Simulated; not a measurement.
# VP2, r2SCAN: a self-consistent calculation at fixed positions

Program: an electronic-structure code (development build), plane waves with its own PAW datasets. The cell is a crystal's, with a point defect. It was generated, and needn't be a real material.

## Input

Lengths are in Å, energies in eV and positions fractional. Keys for the starting density, mixing and convergence are left out.

```yaml
crystal:
  lattice:
    - [1.584968, 2.761123, 0.001028]
    - [-1.561182, 2.74739, -0.013371]
    - [0.028164, -0.01394, 6.16824]
  atoms:
    - { symbol: V, position: [0.955305, 0.115556, 0.016383] }
    - { symbol: P, position: [0.416935, 0.334581, 0.241336] }
    - { symbol: P, position: [0.807455, 0.63213, 0.743446] }
kpoints:
  mp_grid: { grid: [7, 7, 3], shift: [0.5, 0.5, 0.5] }
magnetization:
  spin_polarized: false
scf:
  occupations: { method: fermi_dirac }
  lower_state_search: "off"
hamiltonian:
  pseudopotentials: { kind: paw }
  xc: r2scan
basis:
  ecutwfc: 500
```

## Result

- Free energy: -4434.9877 eV per cell, -1478.3292 eV per atom (its zero depends on the PAW datasets)
- Energy extrapolated to zero smearing: -4434.9554 eV per cell
- Valence electrons: 23
- k-points at the start of the run: 74
- Spin: not polarised

Electrons near each atom are the smooth valence density's integral over a sphere (radii in Å: V 1.40, P 1.39). The spheres may overlap, only waves up to 11 Å⁻¹ are summed, and the values aren't ionic charges.

| Atom | Electrons |
|---|---|
| V 1 | 12.84 |
| P 2 | 4.81 |
| P 3 | 4.38 |

Long-wave Fourier components of the smooth valence density, as its integral over the cell times exp(-iG·r), in electrons:

| h k l | d, Å | Re | Im |
|---|---|---|---|
| 0 0 1 | 6.168 | 11.5 | -1.20 |
| 0 0 2 | 3.084 | 4.68 | -2.13 |
| 1 1 0 | 2.754 | 5.81 | -2.47 |
| 1 0 0 | 2.742 | 6.80 | 2.88 |
| 0 1 0 | 2.722 | 4.18 | -5.43 |
| 1 1 -1 | 2.519 | 5.33 | -1.29 |
| 1 0 1 | 2.511 | 5.48 | 2.60 |
| 1 1 1 | 2.511 | 7.69 | -4.66 |
| 1 0 -1 | 2.500 | 8.03 | 1.33 |
| 0 1 -1 | 2.499 | 7.49 | -4.18 |
| 0 1 1 | 2.481 | 3.08 | -5.58 |
| 1 1 -2 | 2.059 | 5.79 | -1.58 |
| 0 0 3 | 2.056 | 5.19 | -1.73 |
| 1 0 2 | 2.055 | 5.99 | 0.44 |

This state isn't known to be the ground state.
